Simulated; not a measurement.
# Ga, a composed functional: a self-consistent calculation at fixed positions

Program: an electronic-structure code (development build), plane waves with its own PAW datasets. The system is an isolated atom, molecule or cluster in a periodic box.

## Input

Lengths are in Å, energies in eV and positions fractional. Keys for the starting density, mixing and convergence are left out.

```yaml
crystal:
  lattice:
    - [8.361109, 0.0, 0.0]
    - [0.0, 8.020991, 0.0]
    - [0.0, 0.0, 8.757561]
  atoms:
    - { symbol: Ga, position: [0.5, 0.5, 0.5], spin: -0.15 }
kpoints:
  mp_grid: { grid: [1, 1, 1], shift: [0.0, 0.0, 0.0] }
magnetization:
  spin_polarized: true
scf:
  occupations: { method: fermi_dirac, width: 0.0509 }
hamiltonian:
  pseudopotentials: { kind: paw }
  xc: { exchange: slater, correlation: lyp }
basis:
  ecutwfc: 420
```

## Result

- Free energy: -3668.9345 eV per cell, -3668.9345 eV per atom (its zero depends on the PAW datasets)
- Energy extrapolated to zero smearing: -3668.8864 eV per cell
- Valence electrons: 13
- k-points at the start of the run: 1
- Spin: collinear
- Total spin moment of the cell: about -1.0 μB

Electrons near each atom are the smooth valence density's integral over a sphere (radii in Å: Ga 1.40). The spheres may overlap, only waves up to 11 Å⁻¹ are summed, and the values aren't ionic charges. The spin moments are the program's own, from other spheres that don't overlap.

| Atom | Electrons | Spin moment, μB |
|---|---|---|
| Ga 1 | 11.50 | -0.98 |

Long-wave Fourier components of the smooth valence density, as its integral over the cell times exp(-iG·r), in electrons:

| h k l | d, Å | Re | Im |
|---|---|---|---|
| 0 0 1 | 8.758 | -12.2 | 0.00 |
| 1 0 0 | 8.361 | -12.2 | 0.00 |
| 0 1 0 | 8.021 | -12.1 | 0.00 |
| 1 0 1 | 6.048 | 11.5 | 0.00 |
| 1 0 -1 | 6.048 | 11.5 | 0.00 |
| 0 1 1 | 5.915 | 11.5 | 0.00 |
| 0 1 -1 | 5.915 | 11.5 | 0.00 |
| 1 1 0 | 5.788 | 11.5 | 0.00 |
| 1 -1 0 | 5.788 | 11.5 | 0.00 |
| 1 1 1 | 4.829 | -10.9 | 0.00 |
| 1 1 -1 | 4.829 | -10.9 | 0.00 |
| 1 -1 1 | 4.829 | -10.9 | 0.00 |
| 1 -1 -1 | 4.829 | -10.9 | 0.00 |
| 0 0 2 | 4.379 | 10.6 | 0.00 |

This state isn't known to be the ground state.
